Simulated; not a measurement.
# Ti4O6, ωPBEh: a self-consistent calculation at fixed positions

Program: an electronic-structure code (development build), plane waves with its own PAW datasets. The cell is strained, with displaced atoms. It was generated, and needn't be a real material.

## Input

Lengths are in Å, energies in eV and positions fractional. Keys for the starting density, mixing and convergence are left out.

```yaml
crystal:
  lattice:
    - [5.49679133, 0.05211136, 0.01427225]
    - [3.05105439, 4.67623635, -0.12841928]
    - [3.03403485, 1.54470692, 4.07369259]
  atoms:
    - { symbol: Ti, position: [0.09640056, 0.112432, 0.09500951] }
    - { symbol: Ti, position: [0.40479953, 0.39293418, 0.40021412] }
    - { symbol: Ti, position: [0.89213424, 0.90168091, 0.89425108] }
    - { symbol: Ti, position: [0.604743, 0.60847897, 0.59241038] }
    - { symbol: O, position: [0.7014691, 0.8043671, 0.24885035] }
    - { symbol: O, position: [0.24514818, 0.69430465, 0.81082656] }
    - { symbol: O, position: [0.79236908, 0.24934259, 0.70310692] }
    - { symbol: O, position: [0.30621635, 0.20586788, 0.74229962] }
    - { symbol: O, position: [0.75843314, 0.306397, 0.2041063] }
    - { symbol: O, position: [0.1847106, 0.75546373, 0.29998072] }
kpoints:
  mp_grid: { grid: [3, 2, 3], shift: [0, 0, 0] }
magnetization:
  spin_polarized: false
scf:
  occupations: { method: cold, width: 0.0782 }
hamiltonian:
  pseudopotentials: { kind: paw }
  xc: wpbeh
basis:
  ecutwfc: 420
```

## Result

The hybrid ran on the mesh above. Its free energy and density were then corrected to a 4×4×5 mesh, by adding the change that a PBE run showed between the two meshes.

- Free energy: -13388.8572 eV per cell, -1338.8857 eV per atom (its zero depends on the PAW datasets)
- Valence electrons: 84
- k-points at the start of the run: 10
- Spin: not polarised

Electrons near each atom are the smooth valence density's integral over a sphere (radii in Å: Ti 1.40, O 0.95). The spheres may overlap, only waves up to 11 Å⁻¹ are summed, and the values aren't ionic charges.

| Atom | Electrons |
|---|---|
| Ti 1 | 15.68 |
| Ti 2 | 15.52 |
| Ti 3 | 15.59 |
| Ti 4 | 15.39 |
| O 5 | 6.61 |
| O 6 | 6.37 |
| O 7 | 6.26 |
| O 8 | 6.62 |
| O 9 | 6.58 |
| O 10 | 6.14 |

Long-wave Fourier components of the smooth valence density, as its integral over the cell times exp(-iG·r), in electrons:

| h k l | d, Å | Re | Im |
|---|---|---|---|
| 1 1 1 | 4.578 | -0.91 | -0.19 |
| 0 1 0 | 4.402 | -0.07 | -0.64 |
| 1 0 0 | 4.201 | 0.40 | 1.24 |
| 0 0 1 | 4.109 | -0.19 | 0.01 |
| 1 1 0 | 3.781 | 18.0 | 0.81 |
| 1 0 1 | 3.780 | 19.9 | -0.86 |
| 0 1 1 | 3.645 | 18.5 | 0.25 |
| 1 2 1 | 2.788 | -30.8 | 1.68 |
| 2 1 1 | 2.737 | -30.0 | -1.39 |
| 1 1 2 | 2.636 | -29.1 | -0.21 |
| 0 1 -1 | 2.613 | 16.8 | -0.59 |
| 1 -1 0 | 2.612 | 17.4 | 0.20 |
| 1 0 -1 | 2.486 | 16.7 | 0.02 |
| 2 2 1 | 2.383 | -0.72 | -0.25 |

This state isn't known to be the ground state.
